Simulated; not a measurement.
# O6Ca2Pt2, PBE: a self-consistent calculation at fixed positions

Program: an electronic-structure code (development build), plane waves with its own PAW datasets. The cell is a slab in vacuum. It was generated, and needn't be a real material.

## Input

Lengths are in Å, energies in eV and positions fractional. Keys for the starting density, mixing and convergence are left out.

```yaml
crystal:
  lattice:
    - [3.108615, 0.0, 0.0]
    - [-0.228508, -7.26298, 0.0]
    - [0.0, 0.0, 12.114392]
  atoms:
    - { symbol: O, position: [0.207465, 0.745864, 0.225582] }
    - { symbol: O, position: [0.208471, 0.234805, 0.081811] }
    - { symbol: Ca, position: [0.701552, 0.734419, 0.354072] }
    - { symbol: Ca, position: [0.184221, 0.235262, 0.350434] }
    - { symbol: O, position: [0.717503, 0.964391, 0.049361] }
    - { symbol: O, position: [0.696721, 0.443291, 0.261903] }
    - { symbol: O, position: [0.711439, 0.031187, 0.260677] }
    - { symbol: O, position: [0.711353, 0.544966, 0.055978] }
    - { symbol: Pt, position: [0.175435, 0.993037, 0.151971] }
    - { symbol: Pt, position: [0.188777, 0.500754, 0.158943] }
kpoints:
  mp_grid: { grid: [6, 3, 1], shift: [0.0, 0.5, 0.0] }
magnetization:
  spin_polarized: false
scf:
  occupations: { method: fermi_dirac }
  lower_state_search: "off"
hamiltonian:
  pseudopotentials: { kind: paw }
  xc: pbe
basis:
  ecutwfc: 420
```

## Result

- Free energy: -32076.9971 eV per cell, -3207.6997 eV per atom (its zero depends on the PAW datasets)
- Energy extrapolated to zero smearing: -32076.8862 eV per cell
- Valence electrons: 92
- k-points at the start of the run: 10
- Spin: not polarised

Electrons near each atom are the smooth valence density's integral over a sphere (radii in Å: O 0.95, Ca 1.40, Pt 1.40). The spheres may overlap, only waves up to 11 Å⁻¹ are summed, and the values aren't ionic charges.

| Atom | Electrons |
|---|---|
| O 1 | 5.79 |
| O 2 | 5.50 |
| Ca 3 | 8.69 |
| Ca 4 | 8.54 |
| O 5 | 5.54 |
| O 6 | 5.72 |
| O 7 | 5.72 |
| O 8 | 5.51 |
| Pt 9 | 17.57 |
| Pt 10 | 17.42 |

Long-wave Fourier components of the smooth valence density, as its integral over the cell times exp(-iG·r), in electrons:

| h k l | d, Å | Re | Im |
|---|---|---|---|
| 0 0 1 | 12.114 | 24.7 | -68.1 |
| 0 1 0 | 7.263 | 0.66 | 0.52 |
| 0 1 1 | 6.229 | 2.40 | -0.64 |
| 0 1 -1 | 6.229 | 0.01 | -1.13 |
| 0 0 2 | 6.057 | -21.2 | -24.6 |
| 0 1 2 | 4.652 | 1.26 | -3.43 |
| 0 1 -2 | 4.652 | 1.94 | -2.17 |
| 0 0 3 | 4.038 | -6.88 | -8.77 |
| 0 2 0 | 3.631 | 18.8 | -1.82 |
| 0 1 3 | 3.529 | -3.09 | -3.81 |
| 0 1 -3 | 3.529 | 4.81 | -0.69 |
| 0 2 1 | 3.479 | 22.2 | -13.0 |
| 0 2 -1 | 3.479 | 23.8 | 14.1 |
| 0 2 2 | 3.115 | -2.85 | -31.0 |

This state isn't known to be the ground state.
